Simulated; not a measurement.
# H2Se2MgC2, r2SCAN: a self-consistent calculation at fixed positions

Program: an electronic-structure code (development build), plane waves with its own PAW datasets. The cell is a known structure type with other elements put in, then strained and with its atoms displaced. It was generated, and needn't be a real material.

## Input

Lengths are in Å, energies in eV and positions fractional. Keys for the starting density, mixing and convergence are left out.

```yaml
crystal:
  lattice:
    - [1.607656, 2.781901, -0.00178]
    - [-1.617723, 2.787713, 0.000427]
    - [-0.023414, -0.008288, 34.078604]
  atoms:
    - { symbol: H, position: [0.635638, 0.669193, 0.381441] }
    - { symbol: Se, position: [0.688969, 0.647288, 0.415845] }
    - { symbol: Mg, position: [0.011981, 0.966172, 0.462539] }
    - { symbol: Se, position: [0.376957, 0.329064, 0.496162] }
    - { symbol: H, position: [0.289438, 0.337431, 0.532127] }
    - { symbol: C, position: [0.003331, 0.965606, 0.619394] }
    - { symbol: C, position: [0.383738, 0.32212, 0.616194] }
kpoints:
  mp_grid: { grid: [6, 6, 1], shift: [0.5, 0.5, 0.0] }
magnetization:
  spin_polarized: false
scf:
  occupations: { method: fermi_dirac }
  lower_state_search: "off"
hamiltonian:
  pseudopotentials: { kind: paw }
  xc: r2scan
basis:
  ecutwfc: 500
```

## Result

- Free energy: -13407.0915 eV per cell, -1915.2988 eV per atom (its zero depends on the PAW datasets)
- Energy extrapolated to zero smearing: -13407.0720 eV per cell
- Valence electrons: 52
- k-points at the start of the run: 18
- Spin: not polarised

Electrons near each atom are the smooth valence density's integral over a sphere (radii in Å: H 0.66, Se 1.40, Mg 1.40, C 1.06). The spheres may overlap, only waves up to 11 Å⁻¹ are summed, and the values aren't ionic charges.

| Atom | Electrons |
|---|---|
| H 1 | 1.05 |
| Se 2 | 15.82 |
| Mg 3 | 10.39 |
| Se 4 | 16.03 |
| H 5 | 0.91 |
| C 6 | 3.32 |
| C 7 | 3.32 |

Long-wave Fourier components of the smooth valence density, as its integral over the cell times exp(-iG·r), in electrons:

| h k l | d, Å | Re | Im |
|---|---|---|---|
| 0 0 1 | 34.079 | -47.0 | -5.83 |
| 0 0 2 | 17.039 | 34.0 | 11.7 |
| 0 0 3 | 11.360 | -18.2 | -17.1 |
| 0 0 4 | 8.520 | 5.22 | 20.3 |
| 0 0 5 | 6.816 | 1.12 | -19.8 |
| 0 0 6 | 5.680 | -0.54 | 15.1 |
| 0 0 7 | 4.868 | -4.48 | -7.53 |
| 0 0 8 | 4.260 | 10.3 | -0.30 |
| 0 0 9 | 3.787 | -14.2 | 5.43 |
| 0 0 10 | 3.408 | 15.0 | -6.04 |
| 0 0 11 | 3.098 | -13.2 | 2.32 |
| 0 0 12 | 2.840 | 10.2 | 3.80 |
| 0 1 0 | 2.796 | -3.97 | -0.78 |
| 1 0 0 | 2.787 | -4.49 | 0.32 |

This state isn't known to be the ground state.
